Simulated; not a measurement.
# F10Cr4I, RPBE: a self-consistent calculation at fixed positions

Program: an electronic-structure code (development build), plane waves with its own PAW datasets. The cell is a crystal's, with a point defect. It was generated, and needn't be a real material.

## Input

Lengths are in Å, energies in eV and positions fractional. Keys for the starting density, mixing and convergence are left out.

```yaml
crystal:
  lattice:
    - [4.209772, 4.112896, 0.009744]
    - [4.106051, -4.00597, -0.159473]
    - [-3.717675, -0.187344, -6.74822]
  atoms:
    - { symbol: F, position: [0.09267, 0.138254, 0.822828] }
    - { symbol: F, position: [0.36286, 0.424846, 0.664859] }
    - { symbol: F, position: [0.916851, 0.87647, 0.175888] }
    - { symbol: F, position: [0.634509, 0.598721, 0.321191] }
    - { symbol: F, position: [0.296846, 0.8034, 0.035894] }
    - { symbol: F, position: [0.725015, 0.232529, 0.483812] }
    - { symbol: F, position: [0.687038, 0.200704, 0.946785] }
    - { symbol: F, position: [0.312607, 0.768611, 0.51743] }
    - { symbol: Cr, position: [0.96297, 0.033978, 0.99359] }
    - { symbol: Cr, position: [0.493348, 0.514004, 0.519097] }
    - { symbol: F, position: [0.778459, 0.681918, 0.74111] }
    - { symbol: F, position: [0.251855, 0.344559, 0.287034] }
    - { symbol: Cr, position: [0.494124, 0.455649, 0.950517] }
    - { symbol: Cr, position: [0.009059, 0.009993, 0.521866] }
    - { symbol: I, position: [0.581299, 0.073572, 0.163588] }
kpoints:
  mp_grid: { grid: [4, 4, 3], shift: [0.5, 0.0, 0.0] }
magnetization:
  spin_polarized: false
scf:
  occupations: { method: gaussian, width: 0.1351 }
  lower_state_search: "off"
hamiltonian:
  pseudopotentials: { kind: paw }
  xc: rpbe
basis:
  ecutwfc: 420
```

## Result

- Free energy: -29142.3460 eV per cell, -1942.8231 eV per atom (its zero depends on the PAW datasets)
- Energy extrapolated to zero smearing: -29142.1648 eV per cell
- Valence electrons: 143
- k-points at the start of the run: 24
- Spin: not polarised

Electrons near each atom are the smooth valence density's integral over a sphere (radii in Å: F 0.96, Cr 1.40, I 1.40). The spheres may overlap, only waves up to 11 Å⁻¹ are summed, and the values aren't ionic charges.

| Atom | Electrons |
|---|---|
| F 1 | 6.70 |
| F 2 | 6.78 |
| F 3 | 6.72 |
| F 4 | 6.64 |
| F 5 | 6.71 |
| F 6 | 6.73 |
| F 7 | 6.83 |
| F 8 | 6.73 |
| Cr 9 | 13.46 |
| Cr 10 | 14.68 |
| F 11 | 6.69 |
| F 12 | 6.72 |
| Cr 13 | 13.21 |
| Cr 14 | 12.79 |
| I 15 | 15.19 |

Long-wave Fourier components of the smooth valence density, as its integral over the cell times exp(-iG·r), in electrons:

| h k l | d, Å | Re | Im |
|---|---|---|---|
| 0 0 1 | 6.810 | 4.61 | -4.72 |
| 1 0 0 | 5.457 | -16.9 | 7.78 |
| 0 1 0 | 5.441 | 9.74 | -10.8 |
| 1 0 -1 | 5.344 | -3.78 | -0.68 |
| 0 1 -1 | 5.114 | 18.5 | 4.51 |
| 1 1 -1 | 4.143 | -16.4 | -0.47 |
| 1 -1 0 | 4.056 | 38.8 | 5.78 |
| 0 1 1 | 3.715 | 19.0 | -18.3 |
| 1 1 0 | 3.678 | 48.1 | 12.0 |
| 1 0 1 | 3.645 | 7.32 | 13.3 |
| 1 -1 -1 | 3.550 | -10.1 | -16.8 |
| 1 0 -2 | 3.545 | -0.44 | -5.72 |
| 1 -1 1 | 3.422 | -7.02 | 12.1 |
| 1 1 -2 | 3.416 | 47.2 | -9.41 |

This state isn't known to be the ground state.
